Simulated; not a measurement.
# K3Sb3O3Mo, HSE06: a self-consistent calculation at fixed positions

Program: an electronic-structure code (development build), plane waves with its own PAW datasets. The cell is a known structure type with other elements put in, then strained and with its atoms displaced. It was generated, and needn't be a real material.

## Input

Lengths are in Å, energies in eV and positions fractional. Keys for the starting density, mixing and convergence are left out.

```yaml
crystal:
  lattice:
    - [-0.153712, -4.085338, 5.515024]
    - [3.399637, -1.988547, -5.468788]
    - [7.177202, 0.109746, -0.117794]
  atoms:
    - { symbol: K, position: [0.252145, 0.471436, 0.283482] }
    - { symbol: Sb, position: [0.821394, 0.97101, 0.688153] }
    - { symbol: Sb, position: [0.351647, 0.147423, 0.642037] }
    - { symbol: Sb, position: [0.130716, 0.460364, 0.676899] }
    - { symbol: O, position: [0.221191, 0.102338, 0.143414] }
    - { symbol: O, position: [0.674329, 0.943084, 0.129107] }
    - { symbol: O, position: [0.882391, 0.584885, 0.166047] }
    - { symbol: Mo, position: [0.018379, 0.982594, 0.014525] }
    - { symbol: K, position: [0.737486, 0.482303, 0.778576] }
    - { symbol: K, position: [0.534748, 0.020257, 0.447037] }
kpoints:
  mp_grid: { grid: [2, 2, 2], shift: [0, 0, 0] }
magnetization:
  spin_polarized: false
scf:
  occupations: { method: fermi_dirac, width: 0.0435 }
hamiltonian:
  pseudopotentials: { kind: paw }
  xc: hse06
basis:
  ecutwfc: 420
```

## Result

The hybrid ran on the mesh above. Its free energy and density were then corrected to a 3×4×3 mesh, by adding the change that a PBE run showed between the two meshes.

- Free energy: -30734.2869 eV per cell, -3073.4287 eV per atom (its zero depends on the PAW datasets)
- Valence electrons: 104
- k-points at the start of the run: 8
- Spin: not polarised

Electrons near each atom are the smooth valence density's integral over a sphere (radii in Å: K 1.40, Sb 1.40, O 0.95, Mo 1.40). The spheres may overlap, only waves up to 11 Å⁻¹ are summed, and the values aren't ionic charges.

| Atom | Electrons |
|---|---|
| K 1 | 7.99 |
| Sb 2 | 13.28 |
| Sb 3 | 13.15 |
| Sb 4 | 13.25 |
| O 5 | 5.72 |
| O 6 | 5.44 |
| O 7 | 5.55 |
| Mo 8 | 13.16 |
| K 9 | 7.94 |
| K 10 | 8.13 |

Long-wave Fourier components of the smooth valence density, as its integral over the cell times exp(-iG·r), in electrons:

| h k l | d, Å | Re | Im |
|---|---|---|---|
| 0 0 1 | 5.926 | -3.87 | 16.1 |
| 1 0 0 | 5.764 | 12.8 | -4.39 |
| 0 1 1 | 5.618 | 13.8 | 9.64 |
| 1 -1 0 | 5.445 | 11.6 | 3.63 |
| 1 -1 -1 | 5.053 | 15.1 | -10.7 |
| 0 1 0 | 4.862 | 16.1 | -10.6 |
| 1 0 1 | 4.850 | 11.5 | 12.8 |
| 1 0 -1 | 3.660 | 18.2 | 2.62 |
| 0 1 2 | 3.580 | 16.1 | -9.00 |
| 1 1 1 | 3.442 | 12.4 | -12.2 |
| 1 -1 1 | 3.425 | 12.6 | -4.26 |
| 2 -1 0 | 3.423 | 8.90 | 4.78 |
| 1 -2 -1 | 3.365 | 6.04 | -7.45 |
| 1 -1 -2 | 3.138 | 0.82 | 1.71 |

This state isn't known to be the ground state.
